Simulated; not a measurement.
# Nb4Ir4Ge4, a composed functional: a self-consistent calculation at fixed positions

Program: an electronic-structure code (development build), plane waves with its own PAW datasets. The cell is strained, with displaced atoms. It was generated, and needn't be a real material.

## Input

Lengths are in Å, energies in eV and positions fractional. Keys for the starting density, mixing and convergence are left out.

```yaml
crystal:
  lattice:
    - [6.198049, 0.170425, -0.034652]
    - [0.102762, 3.892376, 0.111973]
    - [-0.039786, 0.213213, 7.695258]
  atoms:
    - { symbol: Nb, position: [0.971384, 0.248261, 0.679529] }
    - { symbol: Nb, position: [0.515731, 0.744819, 0.180591] }
    - { symbol: Nb, position: [0.46645, 0.267555, 0.82537] }
    - { symbol: Nb, position: [0.023754, 0.755911, 0.318926] }
    - { symbol: Ir, position: [0.352616, 0.245879, 0.435898] }
    - { symbol: Ir, position: [0.152729, 0.735194, 0.940923] }
    - { symbol: Ir, position: [0.849356, 0.246408, 0.066166] }
    - { symbol: Ir, position: [0.643985, 0.744173, 0.565066] }
    - { symbol: Ge, position: [0.742445, 0.267414, 0.374226] }
    - { symbol: Ge, position: [0.75032, 0.746266, 0.870881] }
    - { symbol: Ge, position: [0.251905, 0.241022, 0.125367] }
    - { symbol: Ge, position: [0.264359, 0.746552, 0.625957] }
kpoints:
  mp_grid: { grid: [3, 5, 3], shift: [0.5, 0.5, 0.0] }
magnetization:
  spin_polarized: false
scf:
  occupations: { method: cold, width: 0.0179 }
  lower_state_search: "off"
hamiltonian:
  pseudopotentials: { kind: paw }
  xc: { exchange: { b88: 0.58, slater: 0.42 }, correlation: pbe }
basis:
  ecutwfc: 420
```

## Result

- Free energy: -82225.1161 eV per cell, -6852.0930 eV per atom (its zero depends on the PAW datasets)
- Energy extrapolated to zero smearing: -82225.1162 eV per cell
- Valence electrons: 176
- k-points at the start of the run: 23
- Spin: not polarised

Electrons near each atom are the smooth valence density's integral over a sphere (radii in Å: Nb 1.40, Ir 1.40, Ge 1.40). The spheres may overlap, only waves up to 11 Å⁻¹ are summed, and the values aren't ionic charges.

| Atom | Electrons |
|---|---|
| Nb 1 | 11.28 |
| Nb 2 | 11.40 |
| Nb 3 | 11.40 |
| Nb 4 | 11.30 |
| Ir 5 | 16.29 |
| Ir 6 | 16.25 |
| Ir 7 | 16.22 |
| Ir 8 | 16.29 |
| Ge 9 | 13.72 |
| Ge 10 | 13.67 |
| Ge 11 | 13.82 |
| Ge 12 | 13.74 |

Long-wave Fourier components of the smooth valence density, as the integral over the cell of the density times exp(-iG·r), in electrons:

| h k l | d, Å | Re | Im |
|---|---|---|---|
| 0 0 1 | 7.686 | 0.34 | -0.57 |
| 1 0 0 | 6.191 | -2.77 | -1.15 |
| 1 0 -1 | 4.852 | 14.6 | -0.47 |
| 1 0 1 | 4.791 | 13.7 | -1.53 |
| 0 1 0 | 3.883 | -2.88 | 0.06 |
| 0 0 2 | 3.843 | 11.7 | -0.61 |
| 0 1 1 | 3.548 | -19.3 | -1.68 |
| 0 1 -1 | 3.389 | 19.1 | 1.25 |
| 1 1 0 | 3.373 | 1.67 | -1.88 |
| 1 0 -2 | 3.284 | 11.3 | -0.92 |
| 1 0 2 | 3.246 | -12.6 | -0.93 |
| 1 -1 0 | 3.212 | 0.57 | -0.35 |
| 1 1 1 | 3.138 | 0.87 | 1.49 |
| 2 0 0 | 3.095 | -24.9 | 3.00 |

This state isn't known to be the ground state.
